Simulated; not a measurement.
# ReO3Sr, LDA +U: a self-consistent calculation at fixed positions

Program: an electronic-structure code (development build), plane waves with its own PAW datasets. The cell is a known structure type with other elements put in, at an estimated volume. It was generated, and needn't be a real material.

## Input

Lengths are in Å, energies in eV and positions fractional. Keys for the starting density, mixing and convergence are left out.

```yaml
crystal:
  lattice:
    - [4.02012338, 0.0, 0.0]
    - [0.0, 4.02012338, 0.0]
    - [0.0, 0.0, 4.02012338]
  atoms:
    - { symbol: Re, position: [0.0, 0.0, 0.0], spin: 3.0 }
    - { symbol: O, position: [0.5, 0.0, 0.0] }
    - { symbol: O, position: [0.0, 0.5, 0.0] }
    - { symbol: O, position: [0.0, 0.0, 0.5] }
    - { symbol: Sr, position: [0.5, 0.5, 0.5] }
kpoints:
  mp_grid: { grid: [5, 5, 5], shift: [0.5, 0.5, 0.5] }
magnetization:
  spin_polarized: true
scf:
  occupations: { method: fermi_dirac }
hamiltonian:
  pseudopotentials: { kind: paw }
  xc: lda
  hubbard:
    projectors: all-electron-ortho-atomic
    sites: [{ species: Re, l: d, u_eff: 2.96 }]
basis:
  ecutwfc: 420
```

## Result

- Free energy: -15717.6286 eV per cell, -3143.5257 eV per atom (its zero depends on the PAW datasets)
- Energy extrapolated to zero smearing: -15717.6086 eV per cell
- Valence electrons: 43
- k-points at the start of the run: 10
- Spin: collinear
- Total spin moment of the cell: about 2.0 μB

Electrons near each atom are the smooth valence density's integral over a sphere (radii in Å: Re 1.40, O 0.95, Sr 1.40). The spheres may overlap, only waves up to 11 Å⁻¹ are summed, and the values aren't ionic charges. The spin moments are the program's own, from other spheres that don't overlap.

| Atom | Electrons | Spin moment, μB |
|---|---|---|
| Re 1 | 14.17 | 0.95 |
| O 2 | 5.72 | 0.12 |
| O 3 | 5.72 | 0.12 |
| O 4 | 5.72 | 0.12 |
| Sr 5 | 8.01 | 0.01 |

Eigenvalues of the Hubbard occupation matrices (spin up; spin down):

- Re 1 5d: 0.35 0.35 0.90 0.90 0.90; 0.33 0.33 0.40 0.40 0.40

Long-wave Fourier components of the smooth valence density, as its integral over the cell times exp(-iG·r), in electrons:

| h k l | d, Å | Re | Im |
|---|---|---|---|
| 0 0 1 | 4.020 | 9.33 | 0.00 |
| 0 1 0 | 4.020 | 9.33 | 0.00 |
| 1 0 0 | 4.020 | 9.33 | 0.00 |
| 0 1 1 | 2.843 | 7.64 | 0.00 |
| 0 1 -1 | 2.843 | 7.64 | 0.00 |
| 1 0 1 | 2.843 | 7.64 | 0.00 |
| 1 0 -1 | 2.843 | 7.64 | 0.00 |
| 1 1 0 | 2.843 | 7.64 | 0.00 |
| 1 -1 0 | 2.843 | 7.64 | 0.00 |
| 1 1 1 | 2.321 | -8.08 | 0.00 |
| 1 1 -1 | 2.321 | -8.08 | 0.00 |
| 1 -1 1 | 2.321 | -8.08 | 0.00 |
| 1 -1 -1 | 2.321 | -8.08 | 0.00 |
| 0 0 2 | 2.010 | 15.9 | 0.00 |

This state isn't known to be the ground state.
